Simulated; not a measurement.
# Yb2Pt6, r2SCAN: a self-consistent calculation at fixed positions

Program: an electronic-structure code (development build), plane waves with its own PAW datasets. The cell matches entry 1539219 of the Crystallography Open Database, at 1.011 times its volume per atom.

## Input

Lengths are in Å, energies in eV and positions fractional. Keys for the starting density, mixing and convergence are left out.

```yaml
crystal:
  lattice:
    - [4.06922217, 4.06922217, 0.0]
    - [0.0, 4.06922217, 4.06922217]
    - [4.06922217, 0.0, 4.06922217]
  atoms:
    - { symbol: Yb, position: [0.0, 0.0, 0.0], spin: 1.0 }
    - { symbol: Yb, position: [0.5, 0.5, 0.5], spin: 1.0 }
    - { symbol: Pt, position: [0.0, 0.5, 0.0], spin: 0.0 }
    - { symbol: Pt, position: [0.5, 0.0, 0.5], spin: 0.0 }
    - { symbol: Pt, position: [0.0, 0.0, 0.5], spin: 0.0 }
    - { symbol: Pt, position: [0.5, 0.5, 0.0], spin: 0.0 }
    - { symbol: Pt, position: [0.0, 0.5, 0.5], spin: 0.0 }
    - { symbol: Pt, position: [0.5, 0.0, 0.0], spin: 0.0 }
kpoints:
  mp_grid: { grid: [4, 4, 4], shift: [0.0, 0.0, 0.0] }
magnetization:
  spin_polarized: true
scf:
  occupations: { method: gaussian, width: 0.0978 }
hamiltonian:
  pseudopotentials: { kind: paw }
  xc: r2scan
basis:
  ecutwfc: 500
```

## Result

- Free energy: -102839.7143 eV per cell, -12854.9643 eV per atom (its zero depends on the PAW datasets)
- Energy extrapolated to zero smearing: -102839.6769 eV per cell
- Valence electrons: 156
- k-points at the start of the run: 36 (the crystal's symmetry wasn't imposed)
- Spin: collinear
- Total spin moment of the cell: about 1.6 μB

Electrons near each atom are the smooth valence density's integral over a sphere (radii in Å: Yb 1.40, Pt 1.40). The spheres may overlap, only waves up to 11 Å⁻¹ are summed, and the values aren't ionic charges. The spin moments are the program's own, from other spheres that don't overlap.

| Atom | Electrons | Spin moment, μB |
|---|---|---|
| Yb 1 | 22.25 | 0.67 |
| Yb 2 | 22.25 | 0.67 |
| Pt 3 | 17.06 | 0.05 |
| Pt 4 | 17.06 | 0.05 |
| Pt 5 | 17.06 | 0.05 |
| Pt 6 | 17.06 | 0.05 |
| Pt 7 | 17.06 | 0.05 |
| Pt 8 | 17.06 | 0.05 |

Long-wave Fourier components of the smooth valence density, as its integral over the cell times exp(-iG·r), in electrons:

| h k l | d, Å | Re | Im |
|---|---|---|---|
| 0 1 1 | 4.069 | 11.0 | 0.00 |
| 1 0 1 | 4.069 | 11.0 | 0.00 |
| 1 1 0 | 4.069 | 11.0 | 0.00 |
| 0 1 -1 | 2.877 | 10.9 | 0.00 |
| 1 0 -1 | 2.877 | 11.0 | 0.00 |
| 1 1 2 | 2.877 | 10.9 | 0.00 |
| 1 2 1 | 2.877 | 11.0 | 0.00 |
| 1 -1 0 | 2.877 | 10.9 | 0.00 |
| 2 1 1 | 2.877 | 10.9 | 0.00 |
| 0 0 2 | 2.349 | 76.7 | 0.00 |
| 0 2 0 | 2.349 | 76.7 | 0.00 |
| 2 0 0 | 2.349 | 76.7 | 0.00 |
| 2 2 2 | 2.349 | 76.7 | 0.00 |
| 0 2 2 | 2.035 | 63.4 | 0.00 |

This state isn't known to be the ground state.
